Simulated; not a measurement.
# O4Na2Mn2, r2SCAN: a self-consistent calculation at fixed positions

Program: an electronic-structure code (development build), plane waves with its own PAW datasets. The cell matches entry 1527919 of the Crystallography Open Database, at 1.010 times its volume per atom.

## Input

Lengths are in Å, energies in eV and positions fractional. Keys for the starting density, mixing and convergence are left out.

```yaml
crystal:
  lattice:
    - [4.7862552, 0.0, 0.0]
    - [0.0, 2.86171904, 0.0]
    - [0.0, 0.0, 6.33150321]
  atoms:
    - { symbol: O, position: [0.25, 0.75, 0.875] }
    - { symbol: O, position: [0.75, 0.25, 0.125] }
    - { symbol: Na, position: [0.25, 0.25, 0.125] }
    - { symbol: Na, position: [0.75, 0.75, 0.875] }
    - { symbol: Mn, position: [0.25, 0.25, 0.625] }
    - { symbol: Mn, position: [0.75, 0.75, 0.375] }
    - { symbol: O, position: [0.25, 0.75, 0.375] }
    - { symbol: O, position: [0.75, 0.25, 0.625] }
kpoints:
  mp_grid: { grid: [4, 6, 3], shift: [0.0, 0.5, 0.0] }
magnetization:
  spin_polarized: true
scf:
  occupations: { method: fermi_dirac, width: 0.1007 }
hamiltonian:
  pseudopotentials: { kind: paw }
  xc: r2scan
basis:
  ecutwfc: 500
```

## Result

- Free energy: -13062.6562 eV per cell, -1632.8320 eV per atom (its zero depends on the PAW datasets)
- Energy extrapolated to zero smearing: -13062.6398 eV per cell
- Valence electrons: 72
- k-points at the start of the run: 36 (the crystal's symmetry wasn't imposed)
- Spin: collinear
- Total spin moment of the cell: about 0.0 μB

Electrons near each atom are the smooth valence density's integral over a sphere (radii in Å: O 0.95, Na 1.40, Mn 1.40). The spheres may overlap, only waves up to 11 Å⁻¹ are summed, and the values aren't ionic charges. The spin moments are the program's own, from other spheres that don't overlap.

| Atom | Electrons | Spin moment, μB |
|---|---|---|
| O 1 | 5.62 | -0.10 |
| O 2 | 5.62 | 0.10 |
| Na 3 | 8.88 | 0.00 |
| Na 4 | 8.88 | 0.00 |
| Mn 5 | 14.13 | 3.62 |
| Mn 6 | 14.13 | -3.62 |
| O 7 | 5.65 | -0.11 |
| O 8 | 5.65 | 0.11 |

Long-wave Fourier components of the smooth valence density, as its integral over the cell times exp(-iG·r), in electrons:

| h k l | d, Å | Re | Im |
|---|---|---|---|
| 0 0 1 | 6.332 | -7.28 | 0.00 |
| 1 0 1 | 3.818 | 5.97 | 0.00 |
| 1 0 -1 | 3.818 | -5.97 | 0.00 |
| 1 0 2 | 2.640 | -15.1 | 0.00 |
| 1 0 -2 | 2.640 | 15.1 | 0.00 |
| 0 1 1 | 2.608 | 4.30 | 0.00 |
| 0 1 -1 | 2.608 | -4.30 | 0.00 |
| 1 1 0 | 2.456 | -14.8 | 0.00 |
| 1 -1 0 | 2.456 | 14.8 | 0.00 |
| 2 0 0 | 2.393 | -44.5 | 0.00 |
| 1 1 1 | 2.290 | 3.74 | 0.00 |
| 1 1 -1 | 2.290 | 3.74 | 0.00 |
| 1 -1 1 | 2.290 | -3.74 | 0.00 |
| 1 -1 -1 | 2.290 | -3.74 | 0.00 |

This state isn't known to be the ground state.
